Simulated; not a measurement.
# Tl4S4, a composed functional: a self-consistent calculation at fixed positions

Program: an electronic-structure code (development build), plane waves with its own PAW datasets. The cell is a known structure type with other elements put in, at an estimated volume, with no exact symmetry. It was generated, and needn't be a real material.

## Input

Lengths are in Å, energies in eV and positions fractional. Keys for the starting density, mixing and convergence are left out.

```yaml
crystal:
  lattice:
    - [-4.1659168, 4.13559491, 3.34040644]
    - [4.10375341, -4.0965814, 3.22455975]
    - [3.91694948, 3.84761408, -3.29573652]
  atoms:
    - { symbol: Tl, position: [0.761723, 0.257491, 0.496744] }
    - { symbol: Tl, position: [0.249008, 0.752782, 0.501047] }
    - { symbol: Tl, position: [0.259358, 0.242769, 0.031106] }
    - { symbol: Tl, position: [0.7648, 0.768148, 0.012525] }
    - { symbol: S, position: [0.671612, 0.167933, 0.872459] }
    - { symbol: S, position: [0.162309, 0.287805, 0.500802] }
    - { symbol: S, position: [0.30738, 0.791448, 0.137342] }
    - { symbol: S, position: [0.811814, 0.662635, 0.506947] }
kpoints:
  mp_grid: { grid: [4, 4, 4], shift: [0.5, 0.0, 0.5] }
magnetization:
  spin_polarized: false
scf:
  occupations: { method: fermi_dirac }
  lower_state_search: "off"
hamiltonian:
  pseudopotentials: { kind: paw }
  xc: { exchange: rpw86, correlation: lda }
basis:
  ecutwfc: 420
```

## Result

- Free energy: -50224.7577 eV per cell, -6278.0947 eV per atom (its zero depends on the PAW datasets)
- Energy extrapolated to zero smearing: -50224.7552 eV per cell
- Valence electrons: 76
- k-points at the start of the run: 32
- Spin: not polarised

Electrons near each atom are the smooth valence density's integral over a sphere (radii in Å: Tl 1.40, S 1.32). The spheres may overlap, only waves up to 11 Å⁻¹ are summed, and the values aren't ionic charges.

| Atom | Electrons |
|---|---|
| Tl 1 | 11.29 |
| Tl 2 | 11.29 |
| Tl 3 | 11.18 |
| Tl 4 | 11.18 |
| S 5 | 5.24 |
| S 6 | 5.22 |
| S 7 | 5.26 |
| S 8 | 5.26 |

Long-wave Fourier components of the smooth valence density, as its integral over the cell times exp(-iG·r), in electrons:

| h k l | d, Å | Re | Im |
|---|---|---|---|
| 1 -1 0 | 5.833 | -3.38 | -0.71 |
| 0 0 1 | 5.482 | -3.23 | -2.91 |
| 1 0 -1 | 5.121 | 0.07 | 0.09 |
| 1 0 0 | 5.094 | 1.50 | 0.04 |
| 0 1 -1 | 5.041 | 3.03 | 0.30 |
| 0 1 0 | 5.033 | 1.27 | -0.17 |
| 1 -1 -1 | 4.004 | 24.6 | 1.92 |
| 1 -1 1 | 3.986 | 25.0 | -2.10 |
| 1 1 -1 | 3.282 | -17.8 | 3.67 |
| 2 -1 -1 | 3.233 | -6.71 | -0.28 |
| 2 -1 0 | 3.221 | 6.97 | 0.16 |
| 1 -2 0 | 3.175 | -5.57 | 1.66 |
| 1 -2 1 | 3.172 | 11.0 | -2.44 |
| 1 0 -2 | 3.097 | 10.5 | 1.31 |

This state isn't known to be the ground state.
